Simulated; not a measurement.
# O6Cr2, HSE06: a self-consistent calculation at fixed positions

Program: an electronic-structure code (development build), plane waves with its own PAW datasets. The cell is strained, with displaced atoms. It was generated, and needn't be a real material.

## Input

Lengths are in Å, energies in eV and positions fractional. Keys for the starting density, mixing and convergence are left out.

```yaml
crystal:
  lattice:
    - [2.43139395, 4.29581589, 0.03853739]
    - [2.44634438, -4.30418303, -0.0362567]
    - [-0.00273502, -0.05019779, -5.79419915]
  atoms:
    - { symbol: O, position: [0.14633054, 0.45652941, 0.74848671] }
    - { symbol: O, position: [0.4519539, 0.14479917, 0.25517166] }
    - { symbol: Cr, position: [0.9214234, 0.11912504, 0.74496047] }
    - { symbol: Cr, position: [0.08318282, 0.88859029, 0.26651673] }
    - { symbol: O, position: [0.86742482, 0.85099901, 0.9898331] }
    - { symbol: O, position: [0.90475381, 0.89010225, 0.49561322] }
    - { symbol: O, position: [0.64294662, 0.17701018, 0.75284807] }
    - { symbol: O, position: [0.21510675, 0.65902547, 0.23566797] }
kpoints:
  mp_grid: { grid: [3, 3, 2], shift: [0, 0, 0] }
magnetization:
  spin_polarized: false
scf:
  occupations: { method: fermi_dirac }
hamiltonian:
  pseudopotentials: { kind: paw }
  xc: hse06
basis:
  ecutwfc: 420
```

## Result

The hybrid ran on the mesh above. Its free energy and density were then corrected to a 4×4×3 mesh, by adding the change that a PBE run showed between the two meshes.

- Free energy: -10148.3287 eV per cell, -1268.5411 eV per atom (its zero depends on the PAW datasets)
- Valence electrons: 64
- k-points at the start of the run: 10
- Spin: not polarised

Electrons near each atom are the smooth valence density's integral over a sphere (radii in Å: O 0.95, Cr 1.40). The spheres may overlap, only waves up to 11 Å⁻¹ are summed, and the values aren't ionic charges.

| Atom | Electrons |
|---|---|
| O 1 | 5.91 |
| O 2 | 5.65 |
| Cr 3 | 16.91 |
| Cr 4 | 16.69 |
| O 5 | 5.65 |
| O 6 | 5.88 |
| O 7 | 5.73 |
| O 8 | 5.67 |

Long-wave Fourier components of the smooth valence density, as its integral over the cell times exp(-iG·r), in electrons:

| h k l | d, Å | Re | Im |
|---|---|---|---|
| 0 0 1 | 5.793 | -1.20 | 0.19 |
| 1 -1 0 | 4.300 | 3.92 | -0.34 |
| 0 1 0 | 4.249 | 21.0 | 1.42 |
| 1 0 0 | 4.236 | 22.7 | -0.12 |
| 1 -1 -1 | 3.482 | 24.0 | 1.12 |
| 0 1 1 | 3.439 | 16.5 | -2.23 |
| 1 0 -1 | 3.435 | 14.1 | -2.79 |
| 1 -1 1 | 3.424 | -25.5 | 0.59 |
| 0 1 -1 | 3.414 | -20.6 | 3.85 |
| 1 0 1 | 3.404 | -17.5 | 4.69 |
| 0 0 2 | 2.897 | -26.0 | 1.69 |
| 1 -2 0 | 2.475 | 3.01 | -14.5 |
| 2 -1 0 | 2.467 | 8.86 | 12.7 |
| 1 1 0 | 2.439 | 13.8 | 17.1 |

This state isn't known to be the ground state.
